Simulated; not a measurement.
# Ga2Se6Li4, r2SCAN: a self-consistent calculation at fixed positions

Program: an electronic-structure code (development build), plane waves with its own PAW datasets. The cell is a known structure type with other elements put in, at an estimated volume. It was generated, and needn't be a real material.

## Input

Lengths are in Å, energies in eV and positions fractional. Keys for the starting density, mixing and convergence are left out.

```yaml
crystal:
  lattice:
    - [0.0, 7.034157, 0.0]
    - [6.105169, -3.517078, 0.0]
    - [3.897303, 0.0, -6.496481]
  atoms:
    - { symbol: Ga, position: [0.15932, 0.4856, 0.8429] }
    - { symbol: Ga, position: [0.32628, 0.4856, 0.3429] }
    - { symbol: Se, position: [0.18079, 0.20634, 0.7315] }
    - { symbol: Se, position: [0.02555, 0.20634, 0.2315] }
    - { symbol: Se, position: [0.53428, 0.86988, 0.7212] }
    - { symbol: Se, position: [0.3356, 0.86988, 0.2212] }
    - { symbol: Se, position: [0.85252, 0.53364, 0.7492] }
    - { symbol: Se, position: [0.68112, 0.53364, 0.2492] }
    - { symbol: Li, position: [0.496, 0.122, 0.84] }
    - { symbol: Li, position: [0.626, 0.122, 0.34] }
    - { symbol: Li, position: [0.783, 0.744, 0.897] }
    - { symbol: Li, position: [0.961, 0.744, 0.397] }
kpoints:
  mp_grid: { grid: [3, 4, 3], shift: [0.5, 0.5, 0.0] }
magnetization:
  spin_polarized: false
scf:
  occupations: { method: methfessel_paxton, width: 0.0529 }
  lower_state_search: "off"
hamiltonian:
  pseudopotentials: { kind: paw }
  xc: r2scan
basis:
  ecutwfc: 500
```

## Result

- Free energy: -41279.8930 eV per cell, -3439.9911 eV per atom (its zero depends on the PAW datasets)
- Energy extrapolated to zero smearing: -41279.8926 eV per cell
- Valence electrons: 134
- k-points at the start of the run: 18
- Spin: not polarised

Electrons near each atom are the smooth valence density's integral over a sphere (radii in Å: Ga 1.40, Se 1.40, Li 1.40). The spheres may overlap, only waves up to 11 Å⁻¹ are summed, and the values aren't ionic charges.

| Atom | Electrons |
|---|---|
| Ga 1 | 12.00 |
| Ga 2 | 12.00 |
| Se 3 | 14.97 |
| Se 4 | 14.97 |
| Se 5 | 15.02 |
| Se 6 | 15.02 |
| Se 7 | 15.05 |
| Se 8 | 15.05 |
| Li 9 | 2.87 |
| Li 10 | 2.86 |
| Li 11 | 2.98 |
| Li 12 | 2.98 |

Long-wave Fourier components of the smooth valence density, as its integral over the cell times exp(-iG·r), in electrons:

| h k l | d, Å | Re | Im |
|---|---|---|---|
| 1 0 0 | 5.839 | 0.97 | -15.1 |
| 1 -1 0 | 5.839 | 0.97 | 15.1 |
| 0 1 0 | 5.235 | -19.6 | -1.10 |
| 1 0 1 | 5.137 | 3.41 | 6.90 |
| 1 -1 -1 | 5.137 | -3.41 | 6.91 |
| 1 0 -1 | 3.831 | 8.30 | -7.60 |
| 1 -1 1 | 3.831 | -8.30 | -7.60 |
| 0 1 2 | 3.759 | 9.61 | -18.9 |
| 1 1 1 | 3.522 | -13.5 | -48.9 |
| 1 -2 -1 | 3.522 | 13.5 | -48.9 |
| 2 -1 0 | 3.517 | 46.6 | 0.00 |
| 1 0 2 | 3.264 | 6.11 | 7.90 |
| 1 -1 -2 | 3.264 | 6.11 | -7.90 |
| 0 0 2 | 3.248 | -74.5 | 10.8 |

This state isn't known to be the ground state.
